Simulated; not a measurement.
# Mn4Pd4, PBE: a self-consistent calculation at fixed positions

Program: an electronic-structure code (development build), plane waves with its own PAW datasets. The cell is strained, with displaced atoms. It was generated, and needn't be a real material.

## Input

Lengths are in Å, energies in eV and positions fractional. Keys for the starting density, mixing and convergence are left out.

```yaml
crystal:
  lattice:
    - [5.722497, 2.809232, -0.073826]
    - [-0.046454, 5.71137, 0.014187]
    - [-0.050416, 0.008839, 3.540855]
  atoms:
    - { symbol: Mn, position: [0.984211, 0.007726, 0.02372] }
    - { symbol: Mn, position: [0.010844, 0.486931, 0.988643] }
    - { symbol: Mn, position: [0.497294, 0.257377, 0.026278] }
    - { symbol: Mn, position: [0.497071, 0.747115, 0.007579] }
    - { symbol: Pd, position: [0.246579, 0.139586, 0.474126] }
    - { symbol: Pd, position: [0.269502, 0.615078, 0.497801] }
    - { symbol: Pd, position: [0.752474, 0.375203, 0.467712] }
    - { symbol: Pd, position: [0.777329, 0.885224, 0.503899] }
kpoints:
  mp_grid: { grid: [3, 4, 5], shift: [0.5, 0.0, 0.5] }
magnetization:
  spin_polarized: false
scf:
  occupations: { method: fermi_dirac }
  lower_state_search: "off"
hamiltonian:
  pseudopotentials: { kind: paw }
  xc: pbe
basis:
  ecutwfc: 420
```

## Result

- Free energy: -43482.9384 eV per cell, -5435.3673 eV per atom (its zero depends on the PAW datasets)
- Energy extrapolated to zero smearing: -43482.6136 eV per cell
- Valence electrons: 132
- k-points at the start of the run: 31
- Spin: not polarised

Electrons near each atom are the smooth valence density's integral over a sphere (radii in Å: Mn 1.40, Pd 1.40). The spheres may overlap, only waves up to 11 Å⁻¹ are summed, and the values aren't ionic charges.

| Atom | Electrons |
|---|---|
| Mn 1 | 14.51 |
| Mn 2 | 14.42 |
| Mn 3 | 14.49 |
| Mn 4 | 14.34 |
| Pd 5 | 17.39 |
| Pd 6 | 17.42 |
| Pd 7 | 17.44 |
| Pd 8 | 17.39 |

Long-wave Fourier components of the smooth valence density, as its integral over the cell times exp(-iG·r), in electrons:

| h k l | d, Å | Re | Im |
|---|---|---|---|
| 1 0 0 | 5.743 | 1.26 | -0.18 |
| 0 1 0 | 5.147 | -1.85 | -4.05 |
| 1 1 0 | 5.081 | 3.39 | 2.65 |
| 0 0 1 | 3.540 | -6.47 | -7.93 |
| 1 -1 0 | 3.204 | 4.11 | 4.86 |
| 2 1 0 | 3.157 | -4.53 | 4.97 |
| 1 0 -1 | 3.052 | -1.25 | -1.29 |
| 1 0 1 | 2.976 | -0.85 | 1.51 |
| 0 1 1 | 2.940 | -4.39 | -1.12 |
| 1 1 -1 | 2.916 | 0.46 | 1.14 |
| 0 1 -1 | 2.894 | 4.26 | 1.63 |
| 1 1 1 | 2.893 | -2.95 | -4.38 |
| 2 0 0 | 2.872 | -3.80 | 7.73 |
| 1 2 0 | 2.855 | -3.89 | 6.08 |

This state isn't known to be the ground state.
